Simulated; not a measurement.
# S20Ga10Cd5, a composed functional: a self-consistent calculation at fixed positions

Program: an electronic-structure code (development build), plane waves with its own PAW datasets. The cell is a slab in vacuum. It was generated, and needn't be a real material.

## Input

Lengths are in Å, energies in eV and positions fractional. Keys for the starting density, mixing and convergence are left out.

```yaml
crystal:
  lattice:
    - [5.387806, 0.0, 0.0]
    - [-0.001762, -5.37007, 0.0]
    - [0.0, 0.0, 40.99562759]
  atoms:
    - { symbol: S, position: [0.461952, 0.468964, 0.20733919] }
    - { symbol: S, position: [0.955659, 0.95608, 0.33528276] }
    - { symbol: S, position: [0.433604, 0.464319, 0.45578641] }
    - { symbol: S, position: [0.928036, 0.970191, 0.57543083] }
    - { symbol: S, position: [0.448951, 0.495613, 0.70331724] }
    - { symbol: S, position: [0.437498, 0.938909, 0.27683836] }
    - { symbol: S, position: [0.949105, 0.423107, 0.39444902] }
    - { symbol: S, position: [0.447904, 0.945096, 0.51923777] }
    - { symbol: S, position: [0.929657, 0.458157, 0.64075093] }
    - { symbol: S, position: [0.436882, 0.994623, 0.76647543] }
    - { symbol: S, position: [0.954035, 0.948479, 0.20990674] }
    - { symbol: S, position: [0.427895, 0.425666, 0.33415893] }
    - { symbol: S, position: [0.932537, 0.953498, 0.45851438] }
    - { symbol: S, position: [0.392672, 0.428289, 0.57787393] }
    - { symbol: S, position: [0.93635, 0.941812, 0.70090549] }
    - { symbol: S, position: [0.941844, 0.460241, 0.2774874] }
    - { symbol: S, position: [0.413278, 0.968977, 0.39497913] }
    - { symbol: S, position: [0.90987, 0.47076, 0.51969873] }
    - { symbol: S, position: [0.435961, 0.926498, 0.6437481] }
    - { symbol: S, position: [0.898991, 0.466772, 0.76379171] }
    - { symbol: Ga, position: [0.684227, 0.22279, 0.30538202] }
    - { symbol: Ga, position: [0.200997, 0.719481, 0.42747876] }
    - { symbol: Ga, position: [0.683192, 0.214033, 0.54960776] }
    - { symbol: Ga, position: [0.203247, 0.724776, 0.67221248] }
    - { symbol: Ga, position: [0.665437, 0.219551, 0.79266082] }
    - { symbol: Ga, position: [0.683804, 0.697396, 0.24500343] }
    - { symbol: Ga, position: [0.194682, 0.165496, 0.36517888] }
    - { symbol: Ga, position: [0.662804, 0.695631, 0.48535433] }
    - { symbol: Ga, position: [0.191552, 0.227129, 0.61107422] }
    - { symbol: Ga, position: [0.688516, 0.706423, 0.73214578] }
    - { symbol: Cd, position: [0.186185, 0.211222, 0.2459945] }
    - { symbol: Cd, position: [0.686864, 0.72522, 0.3669038] }
    - { symbol: Cd, position: [0.145482, 0.215724, 0.49133208] }
    - { symbol: Cd, position: [0.667751, 0.712985, 0.61202749] }
    - { symbol: Cd, position: [0.176197, 0.229219, 0.73351299] }
kpoints:
  mp_grid: { grid: [4, 4, 1], shift: [0.0, 0.5, 0.0] }
magnetization:
  spin_polarized: false
scf:
  occupations: { method: fermi_dirac }
  lower_state_search: "off"
hamiltonian:
  pseudopotentials: { kind: paw }
  xc: { exchange: { b88: 0.86, pbe: 0.14 }, correlation: lyp }
efield:
  axis: 3
  dipole_correction: true
basis:
  ecutwfc: 420
```

## Result

- Free energy: -97385.3965 eV per cell, -2782.4399 eV per atom (its zero depends on the PAW datasets)
- Energy extrapolated to zero smearing: -97385.2660 eV per cell
- Valence electrons: 350
- k-points at the start of the run: 8
- Spin: not polarised

Electrons near each atom are the smooth valence density's integral over a sphere (radii in Å: S 1.32, Ga 1.40, Cd 1.40). The spheres may overlap, only waves up to 11 Å⁻¹ are summed, and the values aren't ionic charges.

| Atom | Electrons |
|---|---|
| S 1 | 5.10 |
| S 2 | 5.62 |
| S 3 | 5.57 |
| S 4 | 5.48 |
| S 5 | 5.65 |
| S 6 | 5.45 |
| S 7 | 5.43 |
| S 8 | 5.48 |
| S 9 | 5.51 |
| S 10 | 5.63 |
| S 11 | 5.12 |
| S 12 | 5.56 |
| S 13 | 5.55 |
| S 14 | 5.61 |
| S 15 | 5.54 |
| S 16 | 5.54 |
| S 17 | 5.80 |
| S 18 | 5.64 |
| S 19 | 5.80 |
| S 20 | 5.64 |
| Ga 21 | 12.51 |
| Ga 22 | 12.37 |
| Ga 23 | 12.60 |
| Ga 24 | 12.74 |
| Ga 25 | 12.36 |
| Ga 26 | 12.22 |
| Ga 27 | 12.93 |
| Ga 28 | 12.54 |
| Ga 29 | 12.44 |
| Ga 30 | 12.61 |
| Cd 31 | 19.08 |
| Cd 32 | 19.11 |
| Cd 33 | 19.20 |
| Cd 34 | 19.22 |
| Cd 35 | 19.13 |

Long-wave Fourier components of the smooth valence density, as the integral over the cell of the density times exp(-iG·r), in electrons:

| h k l | d, Å | Re | Im |
|---|---|---|---|
| 0 0 1 | 40.996 | -172 | -0.25 |
| 0 0 2 | 20.498 | -59.8 | 0.21 |
| 0 0 3 | 13.665 | 32.5 | -0.50 |
| 0 0 4 | 10.249 | 48.1 | -0.01 |
| 0 0 5 | 8.199 | 4.72 | 4.05 |
| 0 0 6 | 6.833 | -32.3 | -5.04 |
| 0 0 7 | 5.856 | -38.5 | -11.9 |
| 1 0 0 | 5.388 | -4.95 | 4.08 |
| 0 1 0 | 5.370 | 3.01 | -16.1 |
| 1 0 1 | 5.342 | -0.65 | -0.02 |
| 1 0 -1 | 5.342 | -0.89 | 4.01 |
| 0 1 1 | 5.325 | -0.75 | -10.9 |
| 0 1 -1 | 5.325 | 0.52 | -0.99 |
| 1 0 2 | 5.211 | -2.28 | -4.11 |

This state isn't known to be the ground state.
